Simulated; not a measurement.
# Cr, r2SCAN: a self-consistent calculation at fixed positions

Program: an electronic-structure code (development build), plane waves with its own PAW datasets. The system is an isolated atom, molecule or cluster in a periodic box.

## Input

Lengths are in Å, energies in eV and positions fractional. Keys for the starting density, mixing and convergence are left out.

```yaml
crystal:
  lattice:
    - [9.115848, 0.0, 0.0]
    - [0.0, 8.597496, 0.0]
    - [0.0, 0.0, 9.275093]
  atoms:
    - { symbol: Cr, position: [0.5, 0.5, 0.5], spin: 6.0 }
kpoints:
  mp_grid: { grid: [1, 1, 1], shift: [0.0, 0.0, 0.0] }
magnetization:
  spin_polarized: true
scf:
  occupations: { method: gaussian, width: 0.1046 }
hamiltonian:
  pseudopotentials: { kind: paw }
  xc: r2scan
basis:
  ecutwfc: 500
```

## Result

- Free energy: -3379.2424 eV per cell, -3379.2424 eV per atom (its zero depends on the PAW datasets)
- Energy extrapolated to zero smearing: -3379.2424 eV per cell
- Valence electrons: 14
- k-points at the start of the run: 1
- Spin: collinear
- Total spin moment of the cell: about -6.0 μB

Electrons near each atom are the smooth valence density's integral over a sphere (radii in Å: Cr 1.40). The spheres may overlap, only waves up to 11 Å⁻¹ are summed, and the values aren't ionic charges. The spin moments are the program's own, from other spheres that don't overlap.

| Atom | Electrons | Spin moment, μB |
|---|---|---|
| Cr 1 | 12.80 | -5.99 |

Long-wave Fourier components of the smooth valence density, as its integral over the cell times exp(-iG·r), in electrons:

| h k l | d, Å | Re | Im |
|---|---|---|---|
| 0 0 1 | 9.275 | -13.3 | 0.00 |
| 1 0 0 | 9.116 | -13.3 | 0.00 |
| 0 1 0 | 8.598 | -13.2 | 0.00 |
| 1 0 1 | 6.501 | 12.6 | 0.00 |
| 1 0 -1 | 6.501 | 12.6 | 0.00 |
| 0 1 1 | 6.305 | 12.6 | 0.00 |
| 0 1 -1 | 6.305 | 12.6 | 0.00 |
| 1 1 0 | 6.255 | 12.5 | 0.00 |
| 1 -1 0 | 6.255 | 12.5 | 0.00 |
| 1 1 1 | 5.186 | -12.0 | 0.00 |
| 1 1 -1 | 5.186 | -12.0 | 0.00 |
| 1 -1 1 | 5.186 | -12.0 | 0.00 |
| 1 -1 -1 | 5.186 | -12.0 | 0.00 |
| 0 0 2 | 4.638 | 11.6 | 0.00 |

This state isn't known to be the ground state.
